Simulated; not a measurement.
# O8Y2Cl2Cr4, PBE +U: a self-consistent calculation at fixed positions

Program: an electronic-structure code (development build), plane waves with its own PAW datasets. The cell is a known structure type with other elements put in, at an estimated volume. It was generated, and needn't be a real material.

## Input

Lengths are in Å, energies in eV and positions fractional. Keys for the starting density, mixing and convergence are left out.

```yaml
crystal:
  lattice:
    - [3.49401974, 0.0, 8.06493859]
    - [0.0, 3.49401974, 0.0]
    - [3.49401974, 0.0, -8.06493859]
  atoms:
    - { symbol: O, position: [0.173, 0.0, 0.327] }
    - { symbol: O, position: [0.673, 0.0, 0.827] }
    - { symbol: O, position: [0.423, 0.5, 0.577] }
    - { symbol: O, position: [0.923, 0.5, 0.077] }
    - { symbol: O, position: [0.327, 0.0, 0.173] }
    - { symbol: O, position: [0.827, 0.0, 0.673] }
    - { symbol: O, position: [0.077, 0.5, 0.923] }
    - { symbol: O, position: [0.577, 0.5, 0.423] }
    - { symbol: "Y", position: [0.0, 0.0, 0.0] }
    - { symbol: "Y", position: [0.5, 0.0, 0.5] }
    - { symbol: Cl, position: [0.25, 0.0, 0.75] }
    - { symbol: Cl, position: [0.75, 0.0, 0.25] }
    - { symbol: Cr, position: [0.10965, 0.5, 0.39035] }
    - { symbol: Cr, position: [0.60965, 0.5, 0.89035] }
    - { symbol: Cr, position: [0.39035, 0.5, 0.10965] }
    - { symbol: Cr, position: [0.89035, 0.5, 0.60965] }
kpoints:
  mp_grid: { grid: [3, 5, 3], shift: [0.5, 0.0, 0.5] }
magnetization:
  spin_polarized: true
scf:
  occupations: { method: cold, width: 0.0173 }
hamiltonian:
  pseudopotentials: { kind: paw }
  xc: pbe
  hubbard:
    projectors: all-electron-ortho-atomic
    sites: [{ species: Cr, l: d, u_eff: 6.51 }]
basis:
  ecutwfc: 420
```

## Result

- Free energy: -27899.3056 eV per cell, -1743.7066 eV per atom (its zero depends on the PAW datasets)
- Energy extrapolated to zero smearing: -27899.3056 eV per cell
- Valence electrons: 140
- k-points at the start of the run: 12
- Spin: collinear
- Total spin moment of the cell: about 12.0 μB

Electrons near each atom are the smooth valence density's integral over a sphere (radii in Å: O 0.95, Y 1.40, Cl 1.28, Cr 1.40). The spheres may overlap, only waves up to 11 Å⁻¹ are summed, and the values aren't ionic charges. The spin moments are the program's own, from other spheres that don't overlap.

| Atom | Electrons | Spin moment, μB |
|---|---|---|
| O 1 | 5.77 | -0.35 |
| O 2 | 5.77 | -0.35 |
| O 3 | 5.77 | -0.35 |
| O 4 | 5.77 | -0.35 |
| O 5 | 5.77 | -0.35 |
| O 6 | 5.77 | -0.35 |
| O 7 | 5.77 | -0.35 |
| O 8 | 5.77 | -0.35 |
| Y 9 | 9.78 | 0.00 |
| Y 10 | 9.78 | 0.00 |
| Cl 11 | 6.22 | 0.00 |
| Cl 12 | 6.22 | 0.00 |
| Cr 13 | 13.35 | 2.97 |
| Cr 14 | 13.35 | 2.97 |
| Cr 15 | 13.35 | 2.97 |
| Cr 16 | 13.35 | 2.97 |

Long-wave Fourier components of the smooth valence density, as its integral over the cell times exp(-iG·r), in electrons:

| h k l | d, Å | Re | Im |
|---|---|---|---|
| 1 0 -1 | 8.065 | 23.1 | 0.00 |
| 2 0 -2 | 4.032 | -31.3 | 0.00 |
| 0 1 0 | 3.494 | -19.1 | 0.00 |
| 1 0 1 | 3.494 | -19.2 | 0.00 |
| 0 0 2 | 3.206 | 11.3 | 0.00 |
| 1 1 -1 | 3.206 | 11.3 | 0.00 |
| 1 -1 -1 | 3.206 | 11.3 | 0.00 |
| 2 0 0 | 3.206 | 11.3 | 0.00 |
| 3 0 -3 | 2.688 | -10.4 | 0.00 |
| 1 0 -3 | 2.641 | 46.6 | 0.00 |
| 2 1 -2 | 2.641 | 46.6 | 0.00 |
| 2 -1 -2 | 2.641 | 46.6 | 0.00 |
| 3 0 -1 | 2.641 | 46.6 | 0.00 |
| 1 1 1 | 2.471 | 14.8 | 0.00 |

This state isn't known to be the ground state.
